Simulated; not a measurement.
# Ti2Gd2Si2, a composed functional: a self-consistent calculation at fixed positions

Program: an electronic-structure code (development build), plane waves with its own PAW datasets. The cell is strained, with displaced atoms. It was generated, and needn't be a real material.

## Input

Lengths are in Å, energies in eV and positions fractional. Keys for the starting density, mixing and convergence are left out.

```yaml
crystal:
  lattice:
    - [3.976373, 0.027573, -0.011706]
    - [0.027573, 4.04767, -0.051524]
    - [-0.022105, -0.097292, 7.550959]
  atoms:
    - { symbol: Ti, position: [0.719851, 0.283467, 0.996529] }
    - { symbol: Ti, position: [0.240094, 0.72654, 0.000734] }
    - { symbol: Gd, position: [0.272678, 0.251277, 0.65478] }
    - { symbol: Gd, position: [0.732986, 0.738115, 0.394677] }
    - { symbol: Si, position: [0.262054, 0.289957, 0.237089] }
    - { symbol: Si, position: [0.710192, 0.741013, 0.753069] }
kpoints:
  mp_grid: { grid: [5, 5, 3], shift: [0.5, 0.5, 0.0] }
magnetization:
  spin_polarized: false
scf:
  occupations: { method: fermi_dirac }
  lower_state_search: "off"
hamiltonian:
  pseudopotentials: { kind: paw }
  xc:
    exchange: { pbe: { weight: 1.0, kappa: 1.239, mu: 0.15 } }
    correlation: pbe
basis:
  ecutwfc: 420
```

## Result

- Free energy: -24704.4849 eV per cell, -4117.4141 eV per atom (its zero depends on the PAW datasets)
- Energy extrapolated to zero smearing: -24703.6569 eV per cell
- Valence electrons: 68
- k-points at the start of the run: 38
- Spin: not polarised

Electrons near each atom are the smooth valence density's integral over a sphere (radii in Å: Ti 1.40, Gd 1.40, Si 1.40). The spheres may overlap, only waves up to 11 Å⁻¹ are summed, and the values aren't ionic charges.

| Atom | Electrons |
|---|---|
| Ti 1 | 10.95 |
| Ti 2 | 10.94 |
| Gd 3 | 15.98 |
| Gd 4 | 15.93 |
| Si 5 | 3.41 |
| Si 6 | 3.57 |

Long-wave Fourier components of the smooth valence density, as its integral over the cell times exp(-iG·r), in electrons:

| h k l | d, Å | Re | Im |
|---|---|---|---|
| 0 0 1 | 7.549 | 0.28 | 3.65 |
| 0 1 0 | 4.046 | -4.99 | 0.14 |
| 1 0 0 | 3.976 | -5.07 | -0.14 |
| 0 0 2 | 3.775 | 11.8 | 0.50 |
| 0 1 -1 | 3.605 | -16.6 | -3.53 |
| 0 1 1 | 3.529 | 12.0 | -1.94 |
| 1 0 -1 | 3.526 | -12.7 | -2.01 |
| 1 0 1 | 3.510 | 14.5 | -3.92 |
| 1 1 0 | 2.856 | -7.86 | 1.02 |
| 1 -1 0 | 2.817 | 8.40 | -2.73 |
| 0 1 -2 | 2.796 | 16.1 | 6.72 |
| 1 0 -2 | 2.745 | 18.4 | 5.50 |
| 1 0 2 | 2.730 | -18.9 | 5.97 |
| 0 1 2 | 2.726 | -20.3 | 5.26 |

This state isn't known to be the ground state.
